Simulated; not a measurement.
# GdInPd2, PBE: a self-consistent calculation at fixed positions

Program: an electronic-structure code (development build), plane waves with its own PAW datasets. The cell matches entry 1523492 of the Crystallography Open Database, at 1.012 times its volume per atom.

## Input

Lengths are in Å, energies in eV and positions fractional. Keys for the starting density, mixing and convergence are left out.

```yaml
crystal:
  lattice:
    - [0.0, 3.391921, 3.391921]
    - [3.391921, 0.0, 3.391921]
    - [3.391921, 3.391921, 0.0]
  atoms:
    - { symbol: Gd, position: [0.5, 0.5, 0.5] }
    - { symbol: In, position: [0.0, 0.0, 0.0] }
    - { symbol: Pd, position: [0.25, 0.25, 0.25] }
    - { symbol: Pd, position: [0.75, 0.75, 0.75] }
kpoints:
  mp_grid: { grid: [5, 5, 5], shift: [0.0, 0.0, 0.0] }
magnetization:
  spin_polarized: false
scf:
  occupations: { method: fermi_dirac }
  lower_state_search: "off"
hamiltonian:
  pseudopotentials: { kind: paw }
  xc: pbe
basis:
  ecutwfc: 420
```

## Result

- Free energy: -28871.6537 eV per cell, -7217.9134 eV per atom (its zero depends on the PAW datasets)
- Energy extrapolated to zero smearing: -28871.2190 eV per cell
- Valence electrons: 67
- k-points at the start of the run: 10
- Spin: not polarised

Electrons near each atom are the smooth valence density's integral over a sphere (radii in Å: Gd 1.40, In 1.40, Pd 1.40). The spheres may overlap, only waves up to 11 Å⁻¹ are summed, and the values aren't ionic charges.

| Atom | Electrons |
|---|---|
| Gd 1 | 15.96 |
| In 2 | 11.53 |
| Pd 3 | 17.29 |
| Pd 4 | 17.29 |

Long-wave Fourier components of the smooth valence density, as its integral over the cell times exp(-iG·r), in electrons:

| h k l | d, Å | Re | Im |
|---|---|---|---|
| 0 0 1 | 3.917 | -3.55 | 0.00 |
| 0 1 0 | 3.917 | -3.55 | 0.00 |
| 1 0 0 | 3.917 | -3.55 | 0.00 |
| 1 1 1 | 3.917 | -3.55 | 0.00 |
| 0 1 1 | 3.392 | -5.57 | 0.00 |
| 1 0 1 | 3.392 | -5.57 | 0.00 |
| 1 1 0 | 3.392 | -5.57 | 0.00 |
| 0 1 -1 | 2.398 | 33.2 | 0.00 |
| 1 0 -1 | 2.398 | 33.2 | 0.00 |
| 1 1 2 | 2.398 | 33.2 | 0.00 |
| 1 2 1 | 2.398 | 33.2 | 0.00 |
| 1 -1 0 | 2.398 | 33.2 | 0.00 |
| 2 1 1 | 2.398 | 33.2 | 0.00 |
| 0 1 2 | 2.045 | -1.94 | 0.00 |

This state isn't known to be the ground state.
